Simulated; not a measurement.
# Zr6Al2Fe, PBE: a self-consistent calculation at fixed positions

Program: an electronic-structure code (development build), plane waves with its own PAW datasets. The cell is disordered. It was generated, and needn't be a real material.

## Input

Lengths are in Å, energies in eV and positions fractional. Keys for the starting density, mixing and convergence are left out.

```yaml
crystal:
  lattice:
    - [6.492969, -0.129082, -0.312798]
    - [1.194982, 5.111934, 0.373046]
    - [-0.87207, -0.0298, 5.767056]
  atoms:
    - { symbol: Zr, position: [0.935815, 0.95317, 0.053402] }
    - { symbol: Zr, position: [0.26963, 0.336686, 0.760512] }
    - { symbol: Zr, position: [0.849858, 0.467956, 0.874505] }
    - { symbol: Al, position: [0.712672, 0.596831, 0.445274] }
    - { symbol: Al, position: [0.538343, 0.501667, 0.093073] }
    - { symbol: Fe, position: [0.538681, 0.882231, 0.856832] }
    - { symbol: Zr, position: [0.203447, 0.480989, 0.263724] }
    - { symbol: Zr, position: [0.367938, 0.947519, 0.358466] }
    - { symbol: Zr, position: [0.011495, 0.861988, 0.572172] }
kpoints:
  mp_grid: { grid: [3, 4, 3], shift: [0.0, 0.5, 0.0] }
magnetization:
  spin_polarized: false
scf:
  occupations: { method: fermi_dirac }
  lower_state_search: "off"
hamiltonian:
  pseudopotentials: { kind: paw }
  xc: pbe
basis:
  ecutwfc: 420
```

## Result

- Free energy: -30652.1467 eV per cell, -3405.7941 eV per atom (its zero depends on the PAW datasets)
- Energy extrapolated to zero smearing: -30651.9597 eV per cell
- Valence electrons: 94
- k-points at the start of the run: 18
- Spin: not polarised

Electrons near each atom are the smooth valence density's integral over a sphere (radii in Å: Zr 1.40, Al 1.40, Fe 1.40). The spheres may overlap, only waves up to 11 Å⁻¹ are summed, and the values aren't ionic charges.

| Atom | Electrons |
|---|---|
| Zr 1 | 10.25 |
| Zr 2 | 10.17 |
| Zr 3 | 10.44 |
| Al 4 | 2.44 |
| Al 5 | 2.60 |
| Fe 6 | 15.60 |
| Zr 7 | 10.41 |
| Zr 8 | 10.20 |
| Zr 9 | 10.16 |

Long-wave Fourier components of the smooth valence density, as its integral over the cell times exp(-iG·r), in electrons:

| h k l | d, Å | Re | Im |
|---|---|---|---|
| 1 0 0 | 6.226 | 3.10 | -9.46 |
| 0 0 1 | 5.703 | 9.81 | 9.99 |
| 0 1 0 | 5.138 | 7.64 | 12.5 |
| 1 0 -1 | 4.722 | 7.81 | 17.7 |
| 1 1 0 | 4.460 | -15.6 | 0.78 |
| 0 1 1 | 3.967 | -0.93 | -0.48 |
| 1 0 1 | 3.828 | -11.8 | 8.31 |
| 0 1 -1 | 3.683 | -0.99 | -2.13 |
| 1 1 -1 | 3.666 | -10.8 | 7.46 |
| 1 -1 0 | 3.602 | -0.26 | 6.29 |
| 1 1 1 | 3.378 | -0.39 | -15.0 |
| 1 -1 -1 | 3.314 | 0.46 | 8.70 |
| 2 0 0 | 3.113 | 7.12 | 7.52 |
| 2 0 -1 | 3.008 | 3.31 | -5.16 |

This state isn't known to be the ground state.
